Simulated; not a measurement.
# Te2Ge2, r2SCAN: a self-consistent calculation at fixed positions

Program: an electronic-structure code (development build), plane waves with its own PAW datasets. The cell is a crystal's, with a point defect. It was generated, and needn't be a real material.

## Input

Lengths are in Å, energies in eV and positions fractional. Keys for the starting density, mixing and convergence are left out.

```yaml
crystal:
  lattice:
    - [-3.021773, 5.973594, 2.999479]
    - [3.082891, -0.009892, 3.08038]
    - [3.095169, 3.03458, -0.02217]
  atoms:
    - { symbol: Te, position: [0.012931, 0.013192, 0.984462] }
    - { symbol: Ge, position: [0.508775, 0.511585, 0.98569] }
    - { symbol: Te, position: [0.246731, 0.765371, 0.495607] }
    - { symbol: Ge, position: [0.767035, 0.248641, 0.488238] }
kpoints:
  mp_grid: { grid: [3, 5, 5], shift: [0.5, 0.0, 0.5] }
magnetization:
  spin_polarized: false
scf:
  occupations: { method: fermi_dirac }
  lower_state_search: "off"
hamiltonian:
  pseudopotentials: { kind: paw }
  xc: r2scan
basis:
  ecutwfc: 500
```

## Result

- Free energy: -22593.9290 eV per cell, -5648.4822 eV per atom (its zero depends on the PAW datasets)
- Energy extrapolated to zero smearing: -22593.9109 eV per cell
- Valence electrons: 60
- k-points at the start of the run: 38
- Spin: not polarised

Electrons near each atom are the smooth valence density's integral over a sphere (radii in Å: Te 1.40, Ge 1.40). The spheres may overlap, only waves up to 11 Å⁻¹ are summed, and the values aren't ionic charges.

| Atom | Electrons |
|---|---|
| Te 1 | 14.04 |
| Ge 2 | 12.48 |
| Te 3 | 14.04 |
| Ge 4 | 12.53 |

Long-wave Fourier components of the smooth valence density, as its integral over the cell times exp(-iG·r), in electrons:

| h k l | d, Å | Re | Im |
|---|---|---|---|
| 1 0 0 | 6.953 | 3.00 | -1.89 |
| 0 1 0 | 3.720 | 1.45 | 0.12 |
| 0 1 1 | 3.713 | -1.32 | -0.33 |
| 1 0 1 | 3.679 | -0.57 | 0.09 |
| 0 0 1 | 3.558 | -0.08 | 0.89 |
| 1 -1 0 | 3.539 | 0.12 | 0.18 |
| 1 1 1 | 3.523 | -0.03 | -0.32 |
| 2 0 0 | 3.477 | 0.02 | -1.02 |
| 1 -1 -1 | 3.074 | 38.3 | -2.59 |
| 1 1 0 | 3.071 | 38.2 | -4.47 |
| 2 0 1 | 3.013 | 37.9 | -1.50 |
| 1 0 -1 | 2.824 | -2.03 | -0.48 |
| 2 -1 0 | 2.786 | -3.66 | -0.64 |
| 2 1 1 | 2.774 | -1.45 | -0.80 |

This state isn't known to be the ground state.
